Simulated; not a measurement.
# IrCrO2, a composed functional: a self-consistent calculation at fixed positions

Program: an electronic-structure code (development build), plane waves with its own PAW datasets. The cell is a known structure type with other elements put in, then strained and with its atoms displaced. It was generated, and needn't be a real material.

## Input

Lengths are in Å, energies in eV and positions fractional. Keys for the starting density, mixing and convergence are left out.

```yaml
crystal:
  lattice:
    - [1.378907, 2.455782, 0.006371]
    - [-1.481311, 2.514905, -0.021975]
    - [-1.38894, 0.839499, 5.895231]
  atoms:
    - { symbol: Ir, position: [0.823137, 0.366564, 0.491967], spin: 1.0 }
    - { symbol: Cr, position: [0.259393, 0.42353, 0.99532], spin: 3.0 }
    - { symbol: O, position: [0.93047, 0.09466, 0.820241] }
    - { symbol: O, position: [0.716108, 0.564479, 0.156473] }
kpoints:
  mp_grid: { grid: [5, 5, 2], shift: [0, 0, 0] }
magnetization:
  spin_polarized: true
scf:
  occupations: { method: fermi_dirac }
hamiltonian:
  pseudopotentials: { kind: paw }
  xc:
    exchange: pbe
    correlation: pbe
    exx: { coeff: 0.195, omega: 0.138 }
basis:
  ecutwfc: 420
```

## Result

The hybrid ran on the mesh above. Its free energy and density were then corrected to a 7×7×3 mesh, by adding the change that a PBE run showed between the two meshes.

- Free energy: -16447.5409 eV per cell, -4111.8852 eV per atom (its zero depends on the PAW datasets)
- Valence electrons: 43
- k-points at the start of the run: 26
- Spin: collinear
- Total spin moment of the cell: about 2.9 μB

Electrons near each atom are the smooth valence density's integral over a sphere (radii in Å: Ir 1.40, Cr 1.40, O 0.95). The spheres may overlap, only waves up to 11 Å⁻¹ are summed, and the values aren't ionic charges. The spin moments are the program's own, from other spheres that don't overlap.

| Atom | Electrons | Spin moment, μB |
|---|---|---|
| Ir 1 | 16.11 | -0.02 |
| Cr 2 | 15.09 | 2.14 |
| O 3 | 5.92 | 0.03 |
| O 4 | 5.96 | 0.03 |

Long-wave Fourier components of the smooth valence density, as its integral over the cell times exp(-iG·r), in electrons:

| h k l | d, Å | Re | Im |
|---|---|---|---|
| 0 0 1 | 5.911 | 3.17 | 0.03 |
| 0 0 2 | 2.955 | 14.5 | 0.89 |
| 0 1 1 | 2.490 | 0.53 | 8.03 |
| 1 1 0 | 2.462 | 2.65 | -4.26 |
| 0 1 0 | 2.439 | -12.6 | -10.1 |
| 1 0 0 | 2.416 | 5.54 | 4.17 |
| 1 1 1 | 2.388 | -7.91 | 15.6 |
| 1 0 -1 | 2.339 | -4.83 | -15.0 |
| 0 1 2 | 2.174 | -8.00 | -3.25 |
| 1 1 -1 | 2.172 | -1.52 | 7.29 |
| 1 0 1 | 2.146 | -0.40 | -7.33 |
| 0 1 -1 | 2.075 | -5.06 | -3.59 |
| 1 1 2 | 2.029 | -4.59 | 5.20 |
| 1 0 -2 | 1.994 | -1.03 | -6.42 |

This state isn't known to be the ground state.
